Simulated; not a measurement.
# S16Ge8, a composed functional: a self-consistent calculation at fixed positions

Program: an electronic-structure code (development build), plane waves with its own PAW datasets. The cell is strained, with displaced atoms. It was generated, and needn't be a real material.

## Input

Lengths are in Å, energies in eV and positions fractional. Keys for the starting density, mixing and convergence are left out.

```yaml
crystal:
  lattice:
    - [-2.669508, 2.755269, 4.509528]
    - [8.169788, 2.83149, 4.560499]
    - [2.74573, 8.268956, -4.465732]
  atoms:
    - { symbol: S, position: [0.133883, 0.181182, 0.063415] }
    - { symbol: S, position: [0.630733, 0.683775, 0.063796] }
    - { symbol: S, position: [0.637351, 0.17557, 0.564668] }
    - { symbol: S, position: [0.119965, 0.683644, 0.563247] }
    - { symbol: S, position: [0.136267, 0.059923, 0.449484] }
    - { symbol: S, position: [0.623259, 0.56675, 0.440985] }
    - { symbol: S, position: [0.630017, 0.06493, 0.947331] }
    - { symbol: S, position: [0.133313, 0.558827, 0.939777] }
    - { symbol: S, position: [0.613591, 0.443048, 0.810154] }
    - { symbol: S, position: [0.114772, 0.948925, 0.814856] }
    - { symbol: S, position: [0.129373, 0.444634, 0.312397] }
    - { symbol: S, position: [0.613218, 0.948139, 0.310085] }
    - { symbol: S, position: [0.114874, 0.312263, 0.681831] }
    - { symbol: S, position: [0.621031, 0.81322, 0.686743] }
    - { symbol: S, position: [0.616065, 0.313705, 0.179369] }
    - { symbol: S, position: [0.120322, 0.809467, 0.178829] }
    - { symbol: Ge, position: [0.98899, 0.997761, 0.997515] }
    - { symbol: Ge, position: [0.499427, 0.498004, 0.996702] }
    - { symbol: Ge, position: [0.50319, 0.998356, 0.500968] }
    - { symbol: Ge, position: [0.998416, 0.498968, 0.499762] }
    - { symbol: Ge, position: [0.998702, 0.120261, 0.624848] }
    - { symbol: Ge, position: [0.509978, 0.622993, 0.629761] }
    - { symbol: Ge, position: [0.493486, 0.129474, 0.124795] }
    - { symbol: Ge, position: [0.002519, 0.62386, 0.124751] }
kpoints:
  mp_grid: { grid: [3, 2, 2], shift: [0.5, 0.5, 0.5] }
magnetization:
  spin_polarized: false
scf:
  occupations: { method: fermi_dirac, width: 0.0405 }
  lower_state_search: "off"
hamiltonian:
  pseudopotentials: { kind: paw }
  xc: { exchange: { pbe: 0.13, slater: 0.87 }, correlation: vwn5 }
basis:
  ecutwfc: 420
```

## Result

- Free energy: -47872.0156 eV per cell, -1994.6673 eV per atom (its zero depends on the PAW datasets)
- Energy extrapolated to zero smearing: -47872.0156 eV per cell
- Valence electrons: 208
- k-points at the start of the run: 6
- Spin: not polarised

Electrons near each atom are the smooth valence density's integral over a sphere (radii in Å: S 1.32, Ge 1.40). The spheres may overlap, only waves up to 11 Å⁻¹ are summed, and the values aren't ionic charges.

| Atom | Electrons |
|---|---|
| S 1 | 5.39 |
| S 2 | 5.33 |
| S 3 | 5.44 |
| S 4 | 5.30 |
| S 5 | 5.45 |
| S 6 | 5.36 |
| S 7 | 5.46 |
| S 8 | 5.38 |
| S 9 | 5.47 |
| S 10 | 5.48 |
| S 11 | 5.38 |
| S 12 | 5.42 |
| S 13 | 5.36 |
| S 14 | 5.36 |
| S 15 | 5.41 |
| S 16 | 5.38 |
| Ge 17 | 13.57 |
| Ge 18 | 13.52 |
| Ge 19 | 13.56 |
| Ge 20 | 13.46 |
| Ge 21 | 13.63 |
| Ge 22 | 13.46 |
| Ge 23 | 13.64 |
| Ge 24 | 13.50 |

Long-wave Fourier components of the smooth valence density, as its integral over the cell times exp(-iG·r), in electrons:

| h k l | d, Å | Re | Im |
|---|---|---|---|
| 0 0 1 | 9.374 | 0.67 | 1.07 |
| 0 1 0 | 9.329 | 0.15 | -0.16 |
| 0 1 1 | 7.782 | -0.91 | -0.08 |
| 0 1 -1 | 5.849 | -0.31 | -0.70 |
| 1 0 0 | 5.843 | -0.32 | 0.93 |
| 1 1 0 | 5.298 | -0.39 | 1.59 |
| 1 0 -1 | 5.239 | 0.92 | -1.18 |
| 0 1 2 | 4.752 | 0.81 | -1.17 |
| 0 2 1 | 4.734 | -1.20 | 2.10 |
| 1 1 1 | 4.720 | 48.5 | 49.7 |
| 1 0 1 | 4.719 | -2.10 | -0.16 |
| 0 0 2 | 4.687 | 47.1 | -47.7 |
| 1 -1 0 | 4.666 | 1.49 | 0.02 |
| 0 2 0 | 4.665 | 48.7 | -47.4 |

This state isn't known to be the ground state.
